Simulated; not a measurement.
# PdZn2I4, r2SCAN: a self-consistent calculation at fixed positions

Program: an electronic-structure code (development build), plane waves with its own PAW datasets. The cell is a known structure type with other elements put in, at an estimated volume. It was generated, and needn't be a real material.

## Input

Lengths are in Å, energies in eV and positions fractional. Keys for the starting density, mixing and convergence are left out.

```yaml
crystal:
  lattice:
    - [0.0, 6.042647, 0.0]
    - [6.042647, 0.0, 0.0]
    - [3.021323, 3.021323, -6.042168]
  atoms:
    - { symbol: Pd, position: [0.0, 0.0, 0.0] }
    - { symbol: Zn, position: [0.5, 0.5, 0.0] }
    - { symbol: I, position: [0.37, 0.39, 0.74] }
    - { symbol: I, position: [0.61, 0.11, 0.26] }
    - { symbol: I, position: [0.89, 0.87, 0.74] }
    - { symbol: I, position: [0.13, 0.63, 0.26] }
    - { symbol: Zn, position: [0.75, 0.25, 0.5] }
kpoints:
  mp_grid: { grid: [4, 4, 3], shift: [0.0, 0.0, 0.0] }
magnetization:
  spin_polarized: false
scf:
  occupations: { method: fermi_dirac }
  lower_state_search: "off"
hamiltonian:
  pseudopotentials: { kind: paw }
  xc: r2scan
basis:
  ecutwfc: 500
```

## Result

- Free energy: -43751.8889 eV per cell, -6250.2698 eV per atom (its zero depends on the PAW datasets)
- Energy extrapolated to zero smearing: -43751.8886 eV per cell
- Valence electrons: 110
- k-points at the start of the run: 26
- Spin: not polarised

Electrons near each atom are the smooth valence density's integral over a sphere (radii in Å: Pd 1.40, Zn 1.40, I 1.40). The spheres may overlap, only waves up to 11 Å⁻¹ are summed, and the values aren't ionic charges.

| Atom | Electrons |
|---|---|
| Pd 1 | 17.41 |
| Zn 2 | 11.14 |
| I 3 | 15.16 |
| I 4 | 15.16 |
| I 5 | 15.16 |
| I 6 | 15.16 |
| Zn 7 | 11.13 |

Long-wave Fourier components of the smooth valence density, as its integral over the cell times exp(-iG·r), in electrons:

| h k l | d, Å | Re | Im |
|---|---|---|---|
| 0 0 1 | 6.042 | 12.4 | 0.00 |
| 0 1 0 | 5.405 | 5.24 | -7.83 |
| 0 1 1 | 5.405 | 5.24 | 7.83 |
| 1 0 0 | 5.405 | 5.24 | 7.83 |
| 1 0 1 | 5.405 | 5.24 | -7.83 |
| 1 1 1 | 4.273 | 14.2 | 0.00 |
| 1 -1 0 | 4.273 | 14.2 | 0.00 |
| 1 1 0 | 3.489 | 31.1 | 45.1 |
| 1 1 2 | 3.489 | 31.1 | -45.1 |
| 1 -1 1 | 3.489 | 31.1 | 45.1 |
| 1 -1 -1 | 3.489 | 31.1 | -45.1 |
| 0 1 2 | 3.352 | 3.91 | -10.5 |
| 1 0 2 | 3.352 | 3.91 | 10.5 |
| 0 1 -1 | 3.352 | 3.91 | 10.5 |

This state isn't known to be the ground state.
